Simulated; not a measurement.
# V2O4, r2SCAN: a self-consistent calculation at fixed positions

Program: an electronic-structure code (development build), plane waves with its own PAW datasets. The cell is a known structure type with other elements put in, at an estimated volume. It was generated, and needn't be a real material.

## Input

Lengths are in Å, energies in eV and positions fractional. Keys for the starting density, mixing and convergence are left out.

```yaml
crystal:
  lattice:
    - [4.524749, 0.0, 0.0]
    - [0.0, 4.524749, 0.0]
    - [0.0, 0.0, 3.119274]
  atoms:
    - { symbol: V, position: [0.0, 0.0, 0.0], spin: 2.0 }
    - { symbol: V, position: [0.5, 0.5, 0.5], spin: 2.0 }
    - { symbol: O, position: [0.31, 0.31, 0.0] }
    - { symbol: O, position: [0.19, 0.81, 0.5] }
    - { symbol: O, position: [0.69, 0.69, 0.0] }
    - { symbol: O, position: [0.81, 0.19, 0.5] }
kpoints:
  mp_grid: { grid: [4, 4, 6], shift: [0.5, 0.5, 0.5] }
magnetization:
  spin_polarized: true
scf:
  occupations: { method: fermi_dirac, width: 0.0933 }
hamiltonian:
  pseudopotentials: { kind: paw }
  xc: r2scan
basis:
  ecutwfc: 500
```

## Result

- Free energy: -8113.2219 eV per cell, -1352.2036 eV per atom (its zero depends on the PAW datasets)
- Energy extrapolated to zero smearing: -8113.1785 eV per cell
- Valence electrons: 50
- k-points at the start of the run: 9
- Spin: collinear
- Total spin moment of the cell: about 2.0 μB

Electrons near each atom are the smooth valence density's integral over a sphere (radii in Å: V 1.40, O 0.95). The spheres may overlap, only waves up to 11 Å⁻¹ are summed, and the values aren't ionic charges. The spin moments are the program's own, from other spheres that don't overlap.

| Atom | Electrons | Spin moment, μB |
|---|---|---|
| V 1 | 12.80 | 0.94 |
| V 2 | 12.80 | 0.94 |
| O 3 | 5.72 | -0.09 |
| O 4 | 5.72 | -0.09 |
| O 5 | 5.72 | -0.09 |
| O 6 | 5.72 | -0.09 |

Long-wave Fourier components of the smooth valence density, as its integral over the cell times exp(-iG·r), in electrons:

| h k l | d, Å | Re | Im |
|---|---|---|---|
| 1 1 0 | 3.200 | 19.4 | 0.00 |
| 1 -1 0 | 3.200 | 19.4 | 0.00 |
| 0 1 1 | 2.568 | 8.53 | 0.00 |
| 0 1 -1 | 2.568 | 8.53 | 0.00 |
| 1 0 1 | 2.568 | 8.53 | 0.00 |
| 1 0 -1 | 2.568 | 8.53 | 0.00 |
| 0 2 0 | 2.262 | 2.69 | 0.00 |
| 2 0 0 | 2.262 | 2.69 | 0.00 |
| 1 1 1 | 2.233 | -12.0 | 0.00 |
| 1 1 -1 | 2.233 | -12.0 | 0.00 |
| 1 -1 1 | 2.233 | 12.0 | 0.00 |
| 1 -1 -1 | 2.233 | 12.0 | 0.00 |
| 1 2 0 | 2.023 | 7.95 | 0.00 |
| 1 -2 0 | 2.023 | -7.95 | 0.00 |

This state isn't known to be the ground state.
